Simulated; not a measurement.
# CrCaF6, r2SCAN +U: a self-consistent calculation at fixed positions

Program: an electronic-structure code (development build), plane waves with its own PAW datasets. The cell is strained, with displaced atoms. It was generated, and needn't be a real material.

## Input

Lengths are in Å, energies in eV and positions fractional. Keys for the starting density, mixing and convergence are left out.

```yaml
crystal:
  lattice:
    - [2.77782, 4.793001, 0.006155]
    - [-2.764555, 4.785342, 0.020259]
    - [-0.016892, -3.179298, 4.845981]
  atoms:
    - { symbol: Cr, position: [0.980047, 0.012957, 0.991462] }
    - { symbol: Ca, position: [0.520915, 0.488135, 0.509875] }
    - { symbol: F, position: [0.223833, 0.637324, 0.759482] }
    - { symbol: F, position: [0.943724, 0.231351, 0.783336] }
    - { symbol: F, position: [0.624552, 0.916799, 0.748885] }
    - { symbol: F, position: [0.767683, 0.371654, 0.211071] }
    - { symbol: F, position: [0.07631, 0.798698, 0.233334] }
    - { symbol: F, position: [0.38592, 0.050677, 0.220686] }
kpoints:
  mp_grid: { grid: [4, 4, 4], shift: [0.5, 0.5, 0.5] }
magnetization:
  spin_polarized: true
scf:
  occupations: { method: fermi_dirac, width: 0.1489 }
hamiltonian:
  pseudopotentials: { kind: paw }
  xc: r2scan
  hubbard:
    projectors: all-electron-ortho-atomic
    sites: [{ species: Cr, l: d, u_eff: 4.81 }]
basis:
  ecutwfc: 500
```

## Result

- Free energy: -10067.0878 eV per cell, -1258.3860 eV per atom (its zero depends on the PAW datasets)
- Energy extrapolated to zero smearing: -10066.9132 eV per cell
- Valence electrons: 66
- k-points at the start of the run: 32
- Spin: collinear
- Total spin moment of the cell: about 2.0 μB

Electrons near each atom are the smooth valence density's integral over a sphere (radii in Å: Cr 1.40, Ca 1.40, F 0.96). The spheres may overlap, only waves up to 11 Å⁻¹ are summed, and the values aren't ionic charges. The spin moments are the program's own, from other spheres that don't overlap.

| Atom | Electrons | Spin moment, μB |
|---|---|---|
| Cr 1 | 13.47 | 2.34 |
| Ca 2 | 8.34 | 0.00 |
| F 3 | 6.66 | -0.14 |
| F 4 | 6.70 | -0.10 |
| F 5 | 6.69 | -0.11 |
| F 6 | 6.70 | -0.09 |
| F 7 | 6.66 | -0.16 |
| F 8 | 6.63 | -0.20 |

Eigenvalues of the Hubbard occupation matrices (spin up; spin down):

- Cr 1 3d: 0.26 0.27 0.88 0.94 0.94; 0.06 0.06 0.07 0.17 0.18

Long-wave Fourier components of the smooth valence density, as its integral over the cell times exp(-iG·r), in electrons:

| h k l | d, Å | Re | Im |
|---|---|---|---|
| 0 0 1 | 4.855 | 8.96 | 1.28 |
| 0 1 0 | 4.561 | 9.48 | -0.25 |
| 1 0 0 | 4.559 | 7.86 | 1.95 |
| 1 1 -1 | 4.542 | 8.74 | -0.30 |
| 1 0 -1 | 4.012 | 19.5 | 0.03 |
| 1 1 0 | 4.012 | 20.6 | -1.90 |
| 0 1 -1 | 3.989 | 19.2 | -0.92 |
| 0 1 1 | 2.909 | 12.6 | -3.03 |
| 1 0 1 | 2.899 | 14.1 | 1.64 |
| 1 1 -2 | 2.891 | 12.1 | -0.23 |
| 1 -1 0 | 2.771 | -1.24 | 0.74 |
| 2 1 -1 | 2.770 | -2.83 | 1.73 |
| 1 2 -1 | 2.763 | 1.34 | 1.52 |
| 1 1 1 | 2.495 | 1.42 | -1.71 |

This state isn't known to be the ground state.
